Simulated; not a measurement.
# Ru4Se8, a composed functional: a self-consistent calculation at fixed positions

Program: an electronic-structure code (development build), plane waves with its own PAW datasets. The cell is strained, with displaced atoms. It was generated, and needn't be a real material.

## Input

Lengths are in Å, energies in eV and positions fractional. Keys for the starting density, mixing and convergence are left out.

```yaml
crystal:
  lattice:
    - [5.967019, 0.005032, 0.006349]
    - [0.005032, 6.043379, 0.092223]
    - [0.006349, 0.092223, 5.954544]
  atoms:
    - { symbol: Ru, position: [0.019536, 0.009244, 0.984088] }
    - { symbol: Ru, position: [0.495352, 0.95899, 0.527263] }
    - { symbol: Ru, position: [0.500835, 0.515254, 0.99967] }
    - { symbol: Ru, position: [0.034093, 0.447719, 0.505041] }
    - { symbol: Se, position: [0.348809, 0.378535, 0.391728] }
    - { symbol: Se, position: [0.102451, 0.622079, 0.882909] }
    - { symbol: Se, position: [0.892491, 0.104569, 0.620071] }
    - { symbol: Se, position: [0.593272, 0.862668, 0.110775] }
    - { symbol: Se, position: [0.592476, 0.585127, 0.625851] }
    - { symbol: Se, position: [0.881956, 0.364563, 0.112107] }
    - { symbol: Se, position: [0.109696, 0.884173, 0.409751] }
    - { symbol: Se, position: [0.414616, 0.122257, 0.892184] }
kpoints:
  mp_grid: { grid: [3, 3, 3], shift: [0.5, 0.0, 0.0] }
magnetization:
  spin_polarized: false
scf:
  occupations: { method: methfessel_paxton, width: 0.0639 }
  lower_state_search: "off"
hamiltonian:
  pseudopotentials: { kind: paw }
  xc: { exchange: { rpbe: 0.49, slater: 0.51 }, correlation: pbe }
basis:
  ecutwfc: 420
```

## Result

- Free energy: -66456.0634 eV per cell, -5538.0053 eV per atom (its zero depends on the PAW datasets)
- Energy extrapolated to zero smearing: -66456.0634 eV per cell
- Valence electrons: 192
- k-points at the start of the run: 14
- Spin: not polarised

Electrons near each atom are the smooth valence density's integral over a sphere (radii in Å: Ru 1.40, Se 1.40). The spheres may overlap, only waves up to 11 Å⁻¹ are summed, and the values aren't ionic charges.

| Atom | Electrons |
|---|---|
| Ru 1 | 15.30 |
| Ru 2 | 15.27 |
| Ru 3 | 15.49 |
| Ru 4 | 15.70 |
| Se 5 | 15.68 |
| Se 6 | 15.15 |
| Se 7 | 15.45 |
| Se 8 | 15.27 |
| Se 9 | 15.32 |
| Se 10 | 15.15 |
| Se 11 | 15.20 |
| Se 12 | 15.29 |

Long-wave Fourier components of the smooth valence density, as its integral over the cell times exp(-iG·r), in electrons:

| h k l | d, Å | Re | Im |
|---|---|---|---|
| 0 1 0 | 6.041 | -0.43 | -2.09 |
| 1 0 0 | 5.967 | -0.74 | -7.30 |
| 0 0 1 | 5.952 | 0.07 | 7.65 |
| 0 1 1 | 4.307 | -1.34 | 4.34 |
| 1 1 0 | 4.249 | 3.17 | -7.21 |
| 1 -1 0 | 4.242 | 2.08 | 11.2 |
| 1 0 1 | 4.219 | -6.01 | 5.76 |
| 1 0 -1 | 4.210 | -2.59 | 8.21 |
| 0 1 -1 | 4.176 | 0.70 | -0.41 |
| 1 1 1 | 3.497 | -0.35 | 2.46 |
| 1 -1 -1 | 3.488 | -3.96 | -7.37 |
| 1 -1 1 | 3.422 | 2.91 | -7.68 |
| 1 1 -1 | 3.421 | 6.19 | -5.73 |
| 0 2 0 | 3.021 | 42.7 | 9.17 |

This state isn't known to be the ground state.
